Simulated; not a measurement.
# Cu2Y2O4, PBE: a self-consistent calculation at fixed positions

Program: an electronic-structure code (development build), plane waves with its own PAW datasets. The cell is a known structure type with other elements put in, then strained and with its atoms displaced. It was generated, and needn't be a real material.

## Input

Lengths are in Å, energies in eV and positions fractional. Keys for the starting density, mixing and convergence are left out.

```yaml
crystal:
  lattice:
    - [1.703813, 2.96215, 0.000127]
    - [-1.705436, 2.963087, -0.000178]
    - [0.00108, -0.000105, 12.111427]
  atoms:
    - { symbol: Cu, position: [0.341493, 0.321041, 0.251382] }
    - { symbol: Cu, position: [0.67096, 0.657131, 0.743132] }
    - { symbol: "Y", position: [0.034057, 0.983403, 0.003046] }
    - { symbol: "Y", position: [0.022603, 0.988845, 0.50286] }
    - { symbol: O, position: [0.318002, 0.339721, 0.090259] }
    - { symbol: O, position: [0.662554, 0.67217, 0.586394] }
    - { symbol: O, position: [0.333516, 0.354399, 0.401272] }
    - { symbol: O, position: [0.660541, 0.672958, 0.914723] }
kpoints:
  mp_grid: { grid: [6, 6, 2], shift: [0.0, 0.0, 0.5] }
magnetization:
  spin_polarized: true
scf:
  occupations: { method: methfessel_paxton, width: 0.0218 }
hamiltonian:
  pseudopotentials: { kind: paw }
  xc: pbe
basis:
  ecutwfc: 420
```

## Result

- Free energy: -23225.7595 eV per cell, -2903.2199 eV per atom (its zero depends on the PAW datasets)
- Energy extrapolated to zero smearing: -23225.7595 eV per cell
- Valence electrons: 84
- k-points at the start of the run: 36
- Spin: collinear, with every site's spin moment under 0.01 μB

Electrons near each atom are the smooth valence density's integral over a sphere (radii in Å: Cu 1.40, Y 1.40, O 0.95). The spheres may overlap, only waves up to 11 Å⁻¹ are summed, and the values aren't ionic charges.

| Atom | Electrons |
|---|---|
| Cu 1 | 18.71 |
| Cu 2 | 18.40 |
| Y 3 | 9.23 |
| Y 4 | 9.16 |
| O 5 | 5.75 |
| O 6 | 5.77 |
| O 7 | 5.73 |
| O 8 | 5.71 |

Long-wave Fourier components of the smooth valence density, as the integral over the cell of the density times exp(-iG·r), in electrons:

| h k l | d, Å | Re | Im |
|---|---|---|---|
| 0 0 1 | 12.111 | -0.74 | -0.61 |
| 0 0 2 | 6.056 | -7.98 | -1.62 |
| 0 0 3 | 4.037 | 3.45 | 0.36 |
| 0 0 4 | 3.028 | 28.2 | 0.59 |
| 1 1 0 | 2.963 | -12.7 | -1.22 |
| 0 1 0 | 2.956 | -13.2 | 0.53 |
| 1 0 0 | 2.954 | -13.4 | -1.60 |
| 1 1 -1 | 2.878 | -33.3 | -0.69 |
| 1 1 1 | 2.878 | 32.6 | 0.74 |
| 0 1 -1 | 2.872 | 33.3 | 0.46 |
| 0 1 1 | 2.871 | -32.1 | -1.50 |
| 1 0 1 | 2.870 | -32.1 | -0.28 |
| 1 0 -1 | 2.870 | 33.1 | -1.92 |
| 1 1 -2 | 2.661 | 21.0 | -1.84 |

This state isn't known to be the ground state.
